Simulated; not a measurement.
# Au4Pb2Sb4, r2SCAN: a self-consistent calculation at fixed positions

Program: an electronic-structure code (development build), plane waves with its own PAW datasets. The cell is a known structure type with other elements put in, at an estimated volume. It was generated, and needn't be a real material.

## Input

Lengths are in Å, energies in eV and positions fractional. Keys for the starting density, mixing and convergence are left out.

```yaml
crystal:
  lattice:
    - [3.483066, 0.0, 0.0]
    - [1.741533, -6.119096, 0.0]
    - [0.0, 0.0, -12.073424]
  atoms:
    - { symbol: Au, position: [0.22403, 0.55194, 0.75] }
    - { symbol: Au, position: [0.77597, 0.44806, 0.25] }
    - { symbol: Au, position: [0.0, 0.0, 0.0] }
    - { symbol: Au, position: [0.0, 0.0, 0.5] }
    - { symbol: Pb, position: [0.47665, 0.0467, 0.75] }
    - { symbol: Pb, position: [0.52335, 0.9533, 0.25] }
    - { symbol: Sb, position: [0.20138, 0.59724, 0.95605] }
    - { symbol: Sb, position: [0.79862, 0.40276, 0.45605] }
    - { symbol: Sb, position: [0.79862, 0.40276, 0.04395] }
    - { symbol: Sb, position: [0.20138, 0.59724, 0.54395] }
kpoints:
  mp_grid: { grid: [5, 3, 2], shift: [0.5, 0.0, 0.5] }
magnetization:
  spin_polarized: false
scf:
  occupations: { method: cold, width: 0.2741 }
  lower_state_search: "off"
hamiltonian:
  pseudopotentials: { kind: paw }
  xc: r2scan
basis:
  ecutwfc: 500
```

## Result

- Free energy: -102485.7330 eV per cell, -10248.5733 eV per atom (its zero depends on the PAW datasets)
- Energy extrapolated to zero smearing: -102485.7409 eV per cell
- Valence electrons: 164
- k-points at the start of the run: 8
- Spin: not polarised

Electrons near each atom are the smooth valence density's integral over a sphere (radii in Å: Au 1.40, Pb 1.40, Sb 1.40). The spheres may overlap, only waves up to 11 Å⁻¹ are summed, and the values aren't ionic charges.

| Atom | Electrons |
|---|---|
| Au 1 | 17.99 |
| Au 2 | 17.99 |
| Au 3 | 17.95 |
| Au 4 | 17.95 |
| Pb 5 | 11.86 |
| Pb 6 | 11.86 |
| Sb 7 | 13.81 |
| Sb 8 | 13.81 |
| Sb 9 | 13.81 |
| Sb 10 | 13.81 |

Long-wave Fourier components of the smooth valence density, as its integral over the cell times exp(-iG·r), in electrons:

| h k l | d, Å | Re | Im |
|---|---|---|---|
| 0 1 0 | 6.119 | -17.9 | 0.00 |
| 0 0 2 | 6.037 | 20.4 | 0.00 |
| 0 1 1 | 5.458 | -11.6 | 0.00 |
| 0 1 -1 | 5.458 | 11.6 | 0.00 |
| 0 1 2 | 4.297 | 7.56 | 0.00 |
| 0 1 -2 | 4.297 | 7.56 | 0.00 |
| 0 1 3 | 3.362 | -12.8 | 0.00 |
| 0 1 -3 | 3.362 | 12.8 | 0.00 |
| 1 0 0 | 3.350 | 25.2 | 0.00 |
| 1 1 0 | 3.350 | 25.2 | 0.00 |
| 1 0 1 | 3.228 | 36.8 | 0.00 |
| 1 0 -1 | 3.228 | -36.8 | 0.00 |
| 1 1 1 | 3.228 | -36.7 | 0.00 |
| 1 1 -1 | 3.228 | 36.7 | 0.00 |

This state isn't known to be the ground state.
